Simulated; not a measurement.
# Os4Sm2, PBE with spin-orbit coupling: a self-consistent calculation at fixed positions

Program: an electronic-structure code (development build), plane waves with its own PAW datasets. The cell is a known structure type with other elements put in, at an estimated volume. It was generated, and needn't be a real material.

## Input

Lengths are in Å, energies in eV and positions fractional. Keys for the starting density, mixing and convergence are left out.

```yaml
crystal:
  lattice:
    - [0.0, 3.925422, 3.925422]
    - [3.925422, 0.0, 3.925422]
    - [3.925422, 3.925422, 0.0]
  atoms:
    - { symbol: Os, position: [0.625, 0.625, 0.625], spin: 2, spin_axis: [0.39707, 0.22536, -0.88969] }
    - { symbol: Os, position: [0.125, 0.625, 0.625], spin: 2, spin_axis: [0.39707, 0.22536, -0.88969] }
    - { symbol: Os, position: [0.625, 0.625, 0.125], spin: 2, spin_axis: [0.39707, 0.22536, -0.88969] }
    - { symbol: Os, position: [0.625, 0.125, 0.625], spin: 2, spin_axis: [0.39707, 0.22536, -0.88969] }
    - { symbol: Sm, position: [0.0, 0.0, 0.0], spin: 5, spin_axis: [0.39707, 0.22536, -0.88969] }
    - { symbol: Sm, position: [0.25, 0.25, 0.25], spin: 5, spin_axis: [0.39707, 0.22536, -0.88969] }
kpoints:
  mp_grid: { grid: [4, 4, 4], shift: [0.0, 0.0, 0.0] }
magnetization:
  noncollinear: true
  spin_orbit: true
scf:
  occupations: { method: fermi_dirac, width: 0.0103 }
hamiltonian:
  pseudopotentials: { kind: paw_fr }
  xc: pbe
basis:
  ecutwfc: 420
```

## Result

- Free energy: -62161.3375 eV per cell, -10360.2229 eV per atom (its zero depends on the PAW datasets)
- Energy extrapolated to zero smearing: -62161.3333 eV per cell
- Valence electrons: 96
- k-points at the start of the run: 36
- Spin: spinor wavefunctions
- Total spin moment of the cell: about (5.5, 5.5, -5.5) μB

Electrons near each atom are the smooth valence density's integral over a sphere (radii in Å: Os 1.40, Sm 1.40). The spheres may overlap, only waves up to 11 Å⁻¹ are summed, and the values aren't ionic charges. The spin moments are the program's own, under a smooth weight round each atom that overlaps its neighbours', so an atom can show some of a neighbour's spin and they needn't add up to the total.

| Atom | Electrons | Spin moment (x, y, z), μB |
|---|---|---|
| Os 1 | 14.72 | -0.18, -0.18, 0.18 |
| Os 2 | 14.72 | -0.18, -0.18, 0.18 |
| Os 3 | 14.72 | -0.18, -0.18, 0.18 |
| Os 4 | 14.72 | -0.18, -0.18, 0.18 |
| Sm 5 | 13.77 | 2.92, 2.92, -2.92 |
| Sm 6 | 13.77 | 2.92, 2.92, -2.92 |

Long-wave Fourier components of the smooth valence density, as the integral over the cell of the density times exp(-iG·r), in electrons:

| h k l | d, Å | Re | Im |
|---|---|---|---|
| 0 0 1 | 4.533 | -5.56 | 5.56 |
| 0 1 0 | 4.533 | -5.56 | 5.56 |
| 1 0 0 | 4.533 | -5.56 | 5.56 |
| 1 1 1 | 4.533 | -5.56 | -5.56 |
| 0 1 -1 | 2.776 | 15.9 | 0.00 |
| 1 0 -1 | 2.776 | 15.9 | 0.00 |
| 1 1 2 | 2.776 | 15.9 | 0.00 |
| 1 2 1 | 2.776 | 15.9 | 0.00 |
| 1 -1 0 | 2.776 | 15.9 | 0.00 |
| 2 1 1 | 2.776 | 15.9 | 0.00 |
| 0 1 2 | 2.367 | 16.1 | 16.1 |
| 0 2 1 | 2.367 | 16.2 | 16.2 |
| 1 0 2 | 2.367 | 16.1 | 16.1 |
| 1 1 -1 | 2.367 | 16.1 | -16.1 |

This state isn't known to be the ground state. An open f shell has many self-consistent states, and a run often ends in a higher one.
